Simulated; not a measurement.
# K2Se2Na2, a composed functional: a self-consistent calculation at fixed positions

Program: an electronic-structure code (development build), plane waves with its own PAW datasets. The cell is a known structure type with other elements put in, at an estimated volume. It was generated, and needn't be a real material.

## Input

Lengths are in Å, energies in eV and positions fractional. Keys for the starting density, mixing and convergence are left out.

```yaml
crystal:
  lattice:
    - [4.85162, 0.0, 0.0]
    - [0.0, 4.85162, 0.0]
    - [0.0, 0.0, 7.862735]
  atoms:
    - { symbol: K, position: [0.25, 0.25, 0.65] }
    - { symbol: K, position: [0.75, 0.75, 0.35] }
    - { symbol: Se, position: [0.25, 0.25, 0.21] }
    - { symbol: Se, position: [0.75, 0.75, 0.79] }
    - { symbol: Na, position: [0.75, 0.25, 0.0] }
    - { symbol: Na, position: [0.25, 0.75, 0.0] }
kpoints:
  mp_grid: { grid: [4, 4, 3], shift: [0.0, 0.0, 0.5] }
magnetization:
  spin_polarized: false
scf:
  occupations: { method: fermi_dirac, width: 0.0236 }
  lower_state_search: "off"
hamiltonian:
  pseudopotentials: { kind: paw }
  xc: { exchange: { rpw86: 0.72, pbe: 0.28 }, correlation: pbe }
basis:
  ecutwfc: 420
```

## Result

- Free energy: -17080.1374 eV per cell, -2846.6896 eV per atom (its zero depends on the PAW datasets)
- Energy extrapolated to zero smearing: -17080.1374 eV per cell
- Valence electrons: 68
- k-points at the start of the run: 12
- Spin: not polarised

Electrons near each atom are the smooth valence density's integral over a sphere (radii in Å: K 1.40, Se 1.40, Na 1.40). The spheres may overlap, only waves up to 11 Å⁻¹ are summed, and the values aren't ionic charges.

| Atom | Electrons |
|---|---|
| K 1 | 7.82 |
| K 2 | 7.82 |
| Se 3 | 15.00 |
| Se 4 | 15.00 |
| Na 5 | 8.30 |
| Na 6 | 8.30 |

Long-wave Fourier components of the smooth valence density, as the integral over the cell of the density times exp(-iG·r), in electrons:

| h k l | d, Å | Re | Im |
|---|---|---|---|
| 0 0 1 | 7.863 | 15.0 | 0.00 |
| 0 1 1 | 4.129 | -15.1 | 0.00 |
| 0 1 -1 | 4.129 | 15.1 | 0.00 |
| 1 0 1 | 4.129 | -15.1 | 0.00 |
| 1 0 -1 | 4.129 | 15.1 | 0.00 |
| 0 0 2 | 3.931 | -11.6 | 0.00 |
| 1 1 0 | 3.431 | -21.0 | 0.00 |
| 1 -1 0 | 3.431 | 21.0 | 0.00 |
| 1 1 1 | 3.144 | 14.2 | 0.00 |
| 1 1 -1 | 3.144 | 14.2 | 0.00 |
| 1 -1 1 | 3.144 | -14.2 | 0.00 |
| 1 -1 -1 | 3.144 | -14.2 | 0.00 |
| 0 1 2 | 3.054 | -20.4 | 0.00 |
| 0 1 -2 | 3.054 | 20.4 | 0.00 |

This state isn't known to be the ground state.
